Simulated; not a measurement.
# Zr2Zn4, PBE: a self-consistent calculation at fixed positions

Program: an electronic-structure code (development build), plane waves with its own PAW datasets. The cell is a known structure type with other elements put in, then strained and with its atoms displaced. It was generated, and needn't be a real material.

## Input

Lengths are in Å, energies in eV and positions fractional. Keys for the starting density, mixing and convergence are left out.

```yaml
crystal:
  lattice:
    - [-0.018011, 3.614891, 3.761541]
    - [3.687297, 0.096625, 3.646906]
    - [3.74249, 3.555447, 0.041432]
  atoms:
    - { symbol: Zr, position: [0.992874, 0.992421, 0.99861] }
    - { symbol: Zr, position: [0.238726, 0.24965, 0.259137] }
    - { symbol: Zn, position: [0.630526, 0.622603, 0.635118] }
    - { symbol: Zn, position: [0.127678, 0.607877, 0.625724] }
    - { symbol: Zn, position: [0.613143, 0.63132, 0.13025] }
    - { symbol: Zn, position: [0.633867, 0.129, 0.615146] }
kpoints:
  mp_grid: { grid: [4, 5, 4], shift: [0.5, 0.0, 0.0] }
magnetization:
  spin_polarized: false
scf:
  occupations: { method: fermi_dirac }
  lower_state_search: "off"
hamiltonian:
  pseudopotentials: { kind: paw }
  xc: pbe
basis:
  ecutwfc: 420
```

## Result

- Free energy: -21645.4244 eV per cell, -3607.5707 eV per atom (its zero depends on the PAW datasets)
- Energy extrapolated to zero smearing: -21645.3187 eV per cell
- Valence electrons: 72
- k-points at the start of the run: 40
- Spin: not polarised

Electrons near each atom are the smooth valence density's integral over a sphere (radii in Å: Zr 1.40, Zn 1.40). The spheres may overlap, only waves up to 11 Å⁻¹ are summed, and the values aren't ionic charges.

| Atom | Electrons |
|---|---|
| Zr 1 | 10.05 |
| Zr 2 | 10.05 |
| Zn 3 | 11.59 |
| Zn 4 | 11.59 |
| Zn 5 | 11.59 |
| Zn 6 | 11.60 |

Long-wave Fourier components of the smooth valence density, as the integral over the cell of the density times exp(-iG·r), in electrons:

| h k l | d, Å | Re | Im |
|---|---|---|---|
| 1 0 0 | 4.283 | -5.17 | 6.14 |
| 1 1 1 | 4.258 | -4.89 | -6.02 |
| 0 0 1 | 4.188 | -6.44 | 5.68 |
| 0 1 0 | 4.106 | -6.51 | 5.41 |
| 0 1 1 | 3.723 | 0.86 | 0.84 |
| 1 1 0 | 3.680 | 0.04 | 0.08 |
| 1 0 1 | 3.534 | -1.05 | 0.33 |
| 1 0 -1 | 2.644 | 9.90 | -0.62 |
| 2 1 1 | 2.606 | 9.69 | 1.53 |
| 1 2 1 | 2.591 | 9.49 | 2.87 |
| 1 1 2 | 2.577 | 9.59 | 2.66 |
| 1 -1 0 | 2.550 | 9.42 | 2.00 |
| 0 1 -1 | 2.496 | 9.08 | 2.60 |
| 2 1 0 | 2.251 | 11.9 | 15.6 |

This state isn't known to be the ground state.
